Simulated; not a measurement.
# Li2SiO, revPBE0: a self-consistent calculation at fixed positions

Program: an electronic-structure code (development build), plane waves with its own PAW datasets. The system is an isolated atom, molecule or cluster in a periodic box.

## Input

Lengths are in Å, energies in eV and positions fractional. Keys for the starting density, mixing and convergence are left out.

```yaml
crystal:
  lattice:
    - [10.093359, 0.0, 0.0]
    - [0.0, 10.691819, 0.0]
    - [0.0, 0.0, 11.060045]
  atoms:
    - { symbol: Li, position: [0.430691722, 0.482082581, 0.379867962] }
    - { symbol: Si, position: [0.416249627, 0.392950591, 0.620132038] }
    - { symbol: O, position: [0.431423838, 0.511168498, 0.548926912] }
    - { symbol: Li, position: [0.583750373, 0.607049409, 0.563885335] }
kpoints:
  mp_grid: { grid: [1, 1, 1], shift: [0, 0, 0] }
magnetization:
  spin_polarized: false
scf:
  occupations: { method: cold, width: 0.0766 }
hamiltonian:
  pseudopotentials: { kind: paw }
  xc: revpbe0
basis:
  ecutwfc: 420
```

## Result

- Free energy: -1613.6979 eV per cell, -403.4245 eV per atom (its zero depends on the PAW datasets)
- Valence electrons: 16
- k-points at the start of the run: 1
- Spin: not polarised

Electrons near each atom are the smooth valence density's integral over a sphere (radii in Å: Li 1.40, Si 1.40, O 0.95). The spheres may overlap, only waves up to 11 Å⁻¹ are summed, and the values aren't ionic charges.

| Atom | Electrons |
|---|---|
| Li 1 | 2.67 |
| Si 2 | 4.45 |
| O 3 | 5.92 |
| Li 4 | 2.72 |

Long-wave Fourier components of the smooth valence density, as its integral over the cell times exp(-iG·r), in electrons:

| h k l | d, Å | Re | Im |
|---|---|---|---|
| 0 0 1 | 11.060 | -12.9 | 3.26 |
| 0 1 0 | 10.692 | -13.5 | -0.61 |
| 1 0 0 | 10.093 | -13.3 | -4.02 |
| 0 1 1 | 7.687 | 11.5 | -2.55 |
| 0 1 -1 | 7.687 | 10.6 | 2.36 |
| 1 0 1 | 7.455 | 11.6 | 0.39 |
| 1 0 -1 | 7.455 | 9.99 | 5.70 |
| 1 1 0 | 7.340 | 9.67 | 4.10 |
| 1 -1 0 | 7.340 | 13.0 | 3.30 |
| 1 1 1 | 6.115 | -9.10 | -1.49 |
| 1 1 -1 | 6.115 | -7.33 | -4.02 |
| 1 -1 1 | 6.115 | -10.9 | -0.31 |
| 1 -1 -1 | 6.115 | -10.3 | -5.78 |
| 0 0 2 | 5.530 | 6.67 | -4.98 |

A later search on this cell and these settings reached a state 10 meV per atom lower, so the state above isn't the ground state.
